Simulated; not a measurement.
# Zn2W4O8, r2SCAN: a self-consistent calculation at fixed positions

Program: an electronic-structure code (development build), plane waves with its own PAW datasets. The cell is a known structure type with other elements put in, at an estimated volume. It was generated, and needn't be a real material.

## Input

Lengths are in Å, energies in eV and positions fractional. Keys for the starting density, mixing and convergence are left out.

```yaml
crystal:
  lattice:
    - [0.0, 4.307869, 4.307869]
    - [4.307869, 0.0, 4.307869]
    - [4.307869, 4.307869, 0.0]
  atoms:
    - { symbol: Zn, position: [0.125, 0.125, 0.125] }
    - { symbol: Zn, position: [0.875, 0.875, 0.875] }
    - { symbol: W, position: [0.5, 0.5, 0.5] }
    - { symbol: W, position: [0.0, 0.5, 0.5] }
    - { symbol: W, position: [0.5, 0.5, 0.0] }
    - { symbol: W, position: [0.5, 0.0, 0.5] }
    - { symbol: O, position: [0.2662, 0.2662, 0.2662] }
    - { symbol: O, position: [0.2986, 0.7338, 0.7338] }
    - { symbol: O, position: [0.2662, 0.2662, 0.7014] }
    - { symbol: O, position: [0.7338, 0.2986, 0.7338] }
    - { symbol: O, position: [0.7014, 0.2662, 0.2662] }
    - { symbol: O, position: [0.7338, 0.7338, 0.7338] }
    - { symbol: O, position: [0.2662, 0.7014, 0.2662] }
    - { symbol: O, position: [0.7338, 0.7338, 0.2986] }
kpoints:
  mp_grid: { grid: [4, 4, 4], shift: [0.0, 0.0, 0.0] }
magnetization:
  spin_polarized: false
scf:
  occupations: { method: fermi_dirac }
  lower_state_search: "off"
hamiltonian:
  pseudopotentials: { kind: paw }
  xc: r2scan
basis:
  ecutwfc: 500
```

## Result

- Free energy: -52782.9483 eV per cell, -3770.2106 eV per atom (its zero depends on the PAW datasets)
- Energy extrapolated to zero smearing: -52782.7540 eV per cell
- Valence electrons: 128
- k-points at the start of the run: 8
- Spin: not polarised

Electrons near each atom are the smooth valence density's integral over a sphere (radii in Å: Zn 1.40, W 1.40, O 0.95). The spheres may overlap, only waves up to 11 Å⁻¹ are summed, and the values aren't ionic charges.

| Atom | Electrons |
|---|---|
| Zn 1 | 11.32 |
| Zn 2 | 11.32 |
| W 3 | 13.18 |
| W 4 | 13.18 |
| W 5 | 13.18 |
| W 6 | 13.18 |
| O 7 | 5.88 |
| O 8 | 5.88 |
| O 9 | 5.88 |
| O 10 | 5.88 |
| O 11 | 5.88 |
| O 12 | 5.88 |
| O 13 | 5.88 |
| O 14 | 5.88 |

Long-wave Fourier components of the smooth valence density, as its integral over the cell times exp(-iG·r), in electrons:

| h k l | d, Å | Re | Im |
|---|---|---|---|
| 0 0 1 | 4.974 | -13.5 | 0.00 |
| 0 1 0 | 4.974 | -13.5 | 0.00 |
| 1 0 0 | 4.974 | -13.5 | 0.00 |
| 1 1 1 | 4.974 | 13.5 | 0.00 |
| 0 1 -1 | 3.046 | 18.4 | 0.00 |
| 1 0 -1 | 3.046 | 18.4 | 0.00 |
| 1 1 2 | 3.046 | -18.4 | 0.00 |
| 1 2 1 | 3.046 | -18.4 | 0.00 |
| 1 -1 0 | 3.046 | 18.4 | 0.00 |
| 2 1 1 | 3.046 | -18.4 | 0.00 |
| 0 1 2 | 2.598 | -21.6 | 0.00 |
| 0 2 1 | 2.598 | -21.6 | 0.00 |
| 1 0 2 | 2.598 | -21.6 | 0.00 |
| 1 1 -1 | 2.598 | 21.6 | 0.00 |

This state isn't known to be the ground state.
